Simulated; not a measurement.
# B8Os6Sc2, PBE: a self-consistent calculation at fixed positions

Program: an electronic-structure code (development build), plane waves with its own PAW datasets. The cell is strained, with displaced atoms. It was generated, and needn't be a real material.

## Input

Lengths are in Å, energies in eV and positions fractional. Keys for the starting density, mixing and convergence are left out.

```yaml
crystal:
  lattice:
    - [2.95156, -0.006926, -0.002912]
    - [1.489627, -5.905568, -0.003381]
    - [0.00969, -0.003206, -9.817452]
  atoms:
    - { symbol: B, position: [0.671449, 0.694745, 0.762375] }
    - { symbol: B, position: [0.393411, 0.290975, 0.258989] }
    - { symbol: Os, position: [0.229777, 0.596287, 0.386012] }
    - { symbol: Os, position: [0.817301, 0.394783, 0.874407] }
    - { symbol: Os, position: [0.7681, 0.407121, 0.602635] }
    - { symbol: Os, position: [0.231264, 0.599248, 0.102963] }
    - { symbol: B, position: [0.356034, 0.270293, 0.744125] }
    - { symbol: B, position: [0.636347, 0.70899, 0.256641] }
    - { symbol: Sc, position: [0.494611, 0.992562, 0.982253] }
    - { symbol: Sc, position: [0.502309, 0.992318, 0.496006] }
    - { symbol: B, position: [0.139949, 0.668153, 0.88384] }
    - { symbol: B, position: [0.826929, 0.315729, 0.389296] }
    - { symbol: B, position: [0.827516, 0.318629, 0.106924] }
    - { symbol: B, position: [0.163711, 0.69186, 0.613369] }
    - { symbol: Os, position: [0.025684, 0.975725, 0.744399] }
    - { symbol: Os, position: [0.993186, 0.02816, 0.232588] }
kpoints:
  mp_grid: { grid: [6, 3, 2], shift: [0.5, 0.0, 0.5] }
magnetization:
  spin_polarized: false
scf:
  occupations: { method: gaussian, width: 0.0437 }
  lower_state_search: "off"
hamiltonian:
  pseudopotentials: { kind: paw }
  xc: pbe
basis:
  ecutwfc: 420
```

## Result

- Free energy: -73831.6938 eV per cell, -4614.4809 eV per atom (its zero depends on the PAW datasets)
- Energy extrapolated to zero smearing: -73831.6901 eV per cell
- Valence electrons: 142
- k-points at the start of the run: 18
- Spin: not polarised

Electrons near each atom are the smooth valence density's integral over a sphere (radii in Å: B 1.15, Os 1.40, Sc 1.40). The spheres may overlap, only waves up to 11 Å⁻¹ are summed, and the values aren't ionic charges.

| Atom | Electrons |
|---|---|
| B 1 | 3.38 |
| B 2 | 3.31 |
| Os 3 | 15.50 |
| Os 4 | 15.54 |
| Os 5 | 15.37 |
| Os 6 | 15.28 |
| B 7 | 3.50 |
| B 8 | 3.42 |
| Sc 9 | 9.84 |
| Sc 10 | 9.77 |
| B 11 | 3.33 |
| B 12 | 3.24 |
| B 13 | 3.13 |
| B 14 | 3.17 |
| Os 15 | 15.40 |
| Os 16 | 15.30 |

Long-wave Fourier components of the smooth valence density, as its integral over the cell times exp(-iG·r), in electrons:

| h k l | d, Å | Re | Im |
|---|---|---|---|
| 0 0 1 | 9.817 | 0.15 | 1.90 |
| 0 1 0 | 5.902 | -5.38 | 0.21 |
| 0 1 1 | 5.060 | 11.6 | 0.83 |
| 0 1 -1 | 5.057 | -8.10 | -0.06 |
| 0 0 2 | 4.909 | -6.79 | 0.15 |
| 0 1 2 | 3.775 | -11.2 | 0.09 |
| 0 1 -2 | 3.773 | -11.8 | 3.54 |
| 0 0 3 | 3.272 | -3.93 | -0.25 |
| 0 2 0 | 2.951 | 32.9 | 0.24 |
| 1 1 0 | 2.866 | 19.3 | -2.56 |
| 0 1 3 | 2.863 | 14.4 | 5.17 |
| 0 1 -3 | 2.861 | -16.6 | 1.01 |
| 1 0 0 | 2.860 | 11.1 | -1.38 |
| 0 2 1 | 2.827 | -23.8 | -0.96 |

This state isn't known to be the ground state.
